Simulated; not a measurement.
# Br12Mo4, PBE +U: a self-consistent calculation at fixed positions

Program: an electronic-structure code (development build), plane waves with its own PAW datasets. The cell matches entry 1525597 of the Crystallography Open Database, at 0.976 times its volume per atom.

## Input

Lengths are in Å, energies in eV and positions fractional. Keys for the starting density, mixing and convergence are left out.

```yaml
crystal:
  lattice:
    - [6.54067843, 0.0, 0.0]
    - [0.0, 11.32891124, 0.0]
    - [0.0, 0.0, 6.0100851]
  atoms:
    - { symbol: Br, position: [0.5917, 0.5984, 0.25] }
    - { symbol: Br, position: [0.4083, 0.4016, 0.75] }
    - { symbol: Br, position: [0.5917, 0.9016, 0.25] }
    - { symbol: Br, position: [0.4083, 0.0984, 0.75] }
    - { symbol: Br, position: [0.569, 0.25, 0.25] }
    - { symbol: Br, position: [0.431, 0.75, 0.75] }
    - { symbol: Br, position: [0.9446, 0.25, 0.75] }
    - { symbol: Br, position: [0.0554, 0.75, 0.25] }
    - { symbol: Mo, position: [0.2524, 0.25, 0.0092], spin: 2.0 }
    - { symbol: Mo, position: [0.7476, 0.75, 0.5092], spin: -2.0 }
    - { symbol: Mo, position: [0.2524, 0.25, 0.4908], spin: 2.0 }
    - { symbol: Mo, position: [0.7476, 0.75, 0.9908], spin: -2.0 }
    - { symbol: Br, position: [0.092, 0.4054, 0.25] }
    - { symbol: Br, position: [0.908, 0.5946, 0.75] }
    - { symbol: Br, position: [0.092, 0.0946, 0.25] }
    - { symbol: Br, position: [0.908, 0.9054, 0.75] }
kpoints:
  mp_grid: { grid: [3, 2, 3], shift: [0.0, 0.5, 0.0] }
magnetization:
  spin_polarized: true
scf:
  occupations: { method: fermi_dirac }
hamiltonian:
  pseudopotentials: { kind: paw }
  xc: pbe
  hubbard: { projectors: atomic, sites: [{ species: Mo, l: d, u_eff: 3.7 }] }
basis:
  ecutwfc: 420
```

## Result

- Free energy: -53218.3920 eV per cell, -3326.1495 eV per atom (its zero depends on the PAW datasets)
- Energy extrapolated to zero smearing: -53218.3920 eV per cell
- Valence electrons: 140
- k-points at the start of the run: 9 (the crystal's symmetry wasn't imposed)
- Spin: collinear
- Total spin moment of the cell: about 0.0 μB

Electrons near each atom are the smooth valence density's integral over a sphere (radii in Å: Br 1.40, Mo 1.40). The spheres may overlap, only waves up to 11 Å⁻¹ are summed, and the values aren't ionic charges. The spin moments are the program's own, from other spheres that don't overlap.

| Atom | Electrons | Spin moment, μB |
|---|---|---|
| Br 1 | 6.18 | 0.00 |
| Br 2 | 6.18 | 0.00 |
| Br 3 | 6.18 | 0.00 |
| Br 4 | 6.18 | 0.00 |
| Br 5 | 6.18 | 0.00 |
| Br 6 | 6.18 | 0.00 |
| Br 7 | 6.17 | 0.00 |
| Br 8 | 6.17 | 0.00 |
| Mo 9 | 12.73 | -1.90 |
| Mo 10 | 12.73 | -1.90 |
| Mo 11 | 12.73 | 1.90 |
| Mo 12 | 12.73 | 1.90 |
| Br 13 | 6.20 | 0.00 |
| Br 14 | 6.20 | 0.00 |
| Br 15 | 6.20 | 0.00 |
| Br 16 | 6.20 | 0.00 |

Long-wave Fourier components of the smooth valence density, as its integral over the cell times exp(-iG·r), in electrons:

| h k l | d, Å | Re | Im |
|---|---|---|---|
| 1 0 0 | 6.541 | -0.39 | 0.00 |
| 0 2 0 | 5.665 | -52.5 | 0.00 |
| 1 1 0 | 5.664 | -51.2 | 0.00 |
| 1 -1 0 | 5.664 | 51.2 | 0.00 |
| 0 1 1 | 5.309 | -2.19 | 0.00 |
| 0 1 -1 | 5.309 | 2.19 | 0.00 |
| 1 0 1 | 4.426 | -1.71 | 0.00 |
| 1 0 -1 | 4.426 | 1.71 | 0.00 |
| 1 2 0 | 4.282 | 0.98 | 0.00 |
| 1 -2 0 | 4.282 | 0.98 | 0.00 |
| 1 1 1 | 4.122 | -0.51 | 0.00 |
| 1 1 -1 | 4.122 | 0.51 | 0.00 |
| 1 -1 1 | 4.122 | 0.51 | 0.00 |
| 1 -1 -1 | 4.122 | -0.51 | 0.00 |

This state isn't known to be the ground state.
